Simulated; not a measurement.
# Al4Si4Na4, r2SCAN: a self-consistent calculation at fixed positions

Program: an electronic-structure code (development build), plane waves with its own PAW datasets. The cell is a slab in vacuum. It was generated, and needn't be a real material.

## Input

Lengths are in Å, energies in eV and positions fractional. Keys for the starting density, mixing and convergence are left out.

```yaml
crystal:
  lattice:
    - [4.124947, 0.0, 0.0]
    - [-0.106821, -4.193723, 0.0]
    - [0.0, 0.0, 25.951619]
  atoms:
    - { symbol: Al, position: [0.290146, 0.673694, 0.245693] }
    - { symbol: Al, position: [0.317831, 0.675796, 0.537728] }
    - { symbol: Al, position: [0.861505, 0.228469, 0.241008] }
    - { symbol: Al, position: [0.873976, 0.1414, 0.540059] }
    - { symbol: Si, position: [0.287969, 0.260188, 0.031869] }
    - { symbol: Si, position: [0.237157, 0.149756, 0.31595] }
    - { symbol: Si, position: [0.752832, 0.715788, 0.188548] }
    - { symbol: Si, position: [0.836946, 0.67821, 0.468118] }
    - { symbol: Na, position: [0.331666, 0.214645, 0.152236] }
    - { symbol: Na, position: [0.367645, 0.175495, 0.434615] }
    - { symbol: Na, position: [0.805632, 0.771287, 0.0704] }
    - { symbol: Na, position: [0.742862, 0.655945, 0.354952] }
kpoints:
  mp_grid: { grid: [5, 4, 1], shift: [0.5, 0.0, 0.0] }
magnetization:
  spin_polarized: false
scf:
  occupations: { method: fermi_dirac, width: 0.1305 }
  lower_state_search: "off"
hamiltonian:
  pseudopotentials: { kind: paw }
  xc: r2scan
basis:
  ecutwfc: 500
```

## Result

- Free energy: -10667.7001 eV per cell, -888.9750 eV per atom (its zero depends on the PAW datasets)
- Energy extrapolated to zero smearing: -10667.4812 eV per cell
- Valence electrons: 64
- k-points at the start of the run: 11
- Spin: not polarised

Electrons near each atom are the smooth valence density's integral over a sphere (radii in Å: Al 1.40, Si 1.40, Na 1.40). The spheres may overlap, only waves up to 11 Å⁻¹ are summed, and the values aren't ionic charges.

| Atom | Electrons |
|---|---|
| Al 1 | 2.12 |
| Al 2 | 1.84 |
| Al 3 | 2.15 |
| Al 4 | 1.80 |
| Si 5 | 2.68 |
| Si 6 | 3.11 |
| Si 7 | 3.40 |
| Si 8 | 3.10 |
| Na 9 | 8.32 |
| Na 10 | 8.29 |
| Na 11 | 8.27 |
| Na 12 | 8.27 |

Long-wave Fourier components of the smooth valence density, as its integral over the cell times exp(-iG·r), in electrons:

| h k l | d, Å | Re | Im |
|---|---|---|---|
| 0 0 1 | 25.952 | -5.98 | -35.0 |
| 0 0 2 | 12.976 | 7.45 | -2.98 |
| 0 0 3 | 8.650 | -5.30 | -15.2 |
| 0 0 4 | 6.488 | -5.10 | -1.36 |
| 0 0 5 | 5.190 | 0.22 | -0.11 |
| 0 0 6 | 4.325 | 1.65 | -3.81 |
| 0 1 0 | 4.194 | 1.39 | -0.04 |
| 0 1 1 | 4.140 | 0.81 | 2.46 |
| 0 1 -1 | 4.140 | 1.47 | 2.13 |
| 1 0 0 | 4.124 | -4.73 | 1.86 |
| 1 0 1 | 4.072 | 4.36 | 4.90 |
| 1 0 -1 | 4.072 | 1.88 | -1.94 |
| 0 1 2 | 3.990 | 1.39 | -2.15 |
| 0 1 -2 | 3.990 | 3.64 | 3.96 |

This state isn't known to be the ground state.
